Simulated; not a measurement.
# Y2Li2P8, r2SCAN: a self-consistent calculation at fixed positions

Program: an electronic-structure code (development build), plane waves with its own PAW datasets. The cell is a known structure type with other elements put in, at an estimated volume. It was generated, and needn't be a real material.

## Input

Lengths are in Å, energies in eV and positions fractional. Keys for the starting density, mixing and convergence are left out.

```yaml
crystal:
  lattice:
    - [0.0, 5.870088, 0.0]
    - [5.870088, 0.0, 0.0]
    - [2.935044, 2.935044, -6.104445]
  atoms:
    - { symbol: "Y", position: [0.5, 0.5, 0.0] }
    - { symbol: "Y", position: [0.25, 0.75, 0.5] }
    - { symbol: Li, position: [0.0, 0.0, 0.0] }
    - { symbol: Li, position: [0.75, 0.25, 0.5] }
    - { symbol: P, position: [0.225, 0.325, 0.85] }
    - { symbol: P, position: [0.075, 0.175, 0.35] }
    - { symbol: P, position: [0.925, 0.825, 0.85] }
    - { symbol: P, position: [0.575, 0.475, 0.35] }
    - { symbol: P, position: [0.525, 0.925, 0.65] }
    - { symbol: P, position: [0.675, 0.075, 0.15] }
    - { symbol: P, position: [0.825, 0.425, 0.65] }
    - { symbol: P, position: [0.175, 0.775, 0.15] }
kpoints:
  mp_grid: { grid: [4, 4, 3], shift: [0.5, 0.5, 0.0] }
magnetization:
  spin_polarized: false
scf:
  occupations: { method: fermi_dirac }
  lower_state_search: "off"
hamiltonian:
  pseudopotentials: { kind: paw }
  xc: r2scan
basis:
  ecutwfc: 500
```

## Result

- Free energy: -14195.2594 eV per cell, -1182.9383 eV per atom (its zero depends on the PAW datasets)
- Energy extrapolated to zero smearing: -14195.1496 eV per cell
- Valence electrons: 68
- k-points at the start of the run: 24
- Spin: not polarised

Electrons near each atom are the smooth valence density's integral over a sphere (radii in Å: Y 1.40, Li 1.40, P 1.39). The spheres may overlap, only waves up to 11 Å⁻¹ are summed, and the values aren't ionic charges.

| Atom | Electrons |
|---|---|
| Y 1 | 9.18 |
| Y 2 | 9.18 |
| Li 3 | 5.01 |
| Li 4 | 5.01 |
| P 5 | 4.30 |
| P 6 | 4.30 |
| P 7 | 4.30 |
| P 8 | 4.30 |
| P 9 | 4.30 |
| P 10 | 4.30 |
| P 11 | 4.30 |
| P 12 | 4.30 |

Long-wave Fourier components of the smooth valence density, as its integral over the cell times exp(-iG·r), in electrons:

| h k l | d, Å | Re | Im |
|---|---|---|---|
| 0 1 0 | 5.290 | -3.96 | 3.96 |
| 1 0 0 | 5.290 | -3.96 | -3.96 |
| 0 1 1 | 5.290 | -3.96 | -3.96 |
| 1 0 1 | 5.290 | -3.96 | 3.96 |
| 1 1 0 | 3.433 | 16.4 | 0.00 |
| 1 -1 1 | 3.433 | 16.4 | 0.00 |
| 1 -1 -1 | 3.433 | 16.4 | 0.00 |
| 1 1 2 | 3.433 | 16.4 | 0.00 |
| 0 1 2 | 3.345 | -0.93 | 0.93 |
| 0 1 -1 | 3.345 | -0.93 | -0.93 |
| 1 0 2 | 3.345 | -0.93 | -0.93 |
| 1 0 -1 | 3.345 | -0.93 | 0.93 |
| 0 0 2 | 3.052 | 10.2 | 0.00 |
| 0 2 1 | 2.935 | 5.71 | 0.00 |

This state isn't known to be the ground state.
